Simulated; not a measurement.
# SnCoS4Cu2, r2SCAN: a self-consistent calculation at fixed positions

Program: an electronic-structure code (development build), plane waves with its own PAW datasets. The cell is strained, with displaced atoms. It was generated, and needn't be a real material.

## Input

Lengths are in Å, energies in eV and positions fractional. Keys for the starting density, mixing and convergence are left out.

```yaml
crystal:
  lattice:
    - [-0.002172, 5.389533, -0.018263]
    - [5.435904, -0.002172, -0.005067]
    - [2.721932, 2.711939, -5.415627]
  atoms:
    - { symbol: Sn, position: [0.511922, 0.52091, 0.974874] }
    - { symbol: Co, position: [0.991277, 0.995741, 0.021414] }
    - { symbol: S, position: [0.420601, 0.367588, 0.71951] }
    - { symbol: S, position: [0.644746, 0.127821, 0.250498] }
    - { symbol: S, position: [0.865337, 0.894399, 0.736428] }
    - { symbol: S, position: [0.076342, 0.638822, 0.261489] }
    - { symbol: Cu, position: [0.73722, 0.220076, 0.49831] }
    - { symbol: Cu, position: [0.276493, 0.762082, 0.469283] }
kpoints:
  mp_grid: { grid: [4, 4, 4], shift: [0.0, 0.5, 0.5] }
magnetization:
  spin_polarized: true
scf:
  occupations: { method: gaussian, width: 0.0841 }
hamiltonian:
  pseudopotentials: { kind: paw }
  xc: r2scan
basis:
  ecutwfc: 500
```

## Result

- Free energy: -28058.6355 eV per cell, -3507.3294 eV per atom (its zero depends on the PAW datasets)
- Energy extrapolated to zero smearing: -28058.6355 eV per cell
- Valence electrons: 93
- k-points at the start of the run: 32
- Spin: collinear
- Total spin moment of the cell: about 3.0 μB

Electrons near each atom are the smooth valence density's integral over a sphere (radii in Å: Sn 1.40, Co 1.39, S 1.32, Cu 1.40). The spheres may overlap, only waves up to 11 Å⁻¹ are summed, and the values aren't ionic charges. The spin moments are the program's own, from other spheres that don't overlap.

| Atom | Electrons | Spin moment, μB |
|---|---|---|
| Sn 1 | 12.36 | 0.01 |
| Co 2 | 16.51 | 2.23 |
| S 3 | 5.52 | 0.06 |
| S 4 | 5.59 | 0.06 |
| S 5 | 5.57 | 0.05 |
| S 6 | 5.48 | 0.07 |
| Cu 7 | 19.15 | 0.08 |
| Cu 8 | 18.51 | 0.08 |

Long-wave Fourier components of the smooth valence density, as the integral over the cell of the density times exp(-iG·r), in electrons:

| h k l | d, Å | Re | Im |
|---|---|---|---|
| 0 0 1 | 5.404 | -9.66 | -3.86 |
| 0 1 1 | 4.860 | 3.69 | -1.66 |
| 0 1 0 | 4.853 | 9.25 | 1.76 |
| 1 0 1 | 4.836 | 5.49 | -3.84 |
| 1 0 0 | 4.810 | 0.07 | 4.41 |
| 1 -1 0 | 3.829 | -8.39 | 2.55 |
| 1 1 1 | 3.826 | -8.07 | -4.72 |
| 1 1 2 | 3.131 | 50.3 | -6.35 |
| 1 -1 1 | 3.129 | 49.4 | 11.5 |
| 1 -1 -1 | 3.119 | 49.7 | -15.3 |
| 1 1 0 | 3.113 | 50.1 | 10.8 |
| 0 1 2 | 3.006 | 1.53 | -4.68 |
| 1 0 2 | 3.005 | 5.85 | -5.15 |
| 0 1 -1 | 3.000 | -1.96 | 4.55 |

This state isn't known to be the ground state.
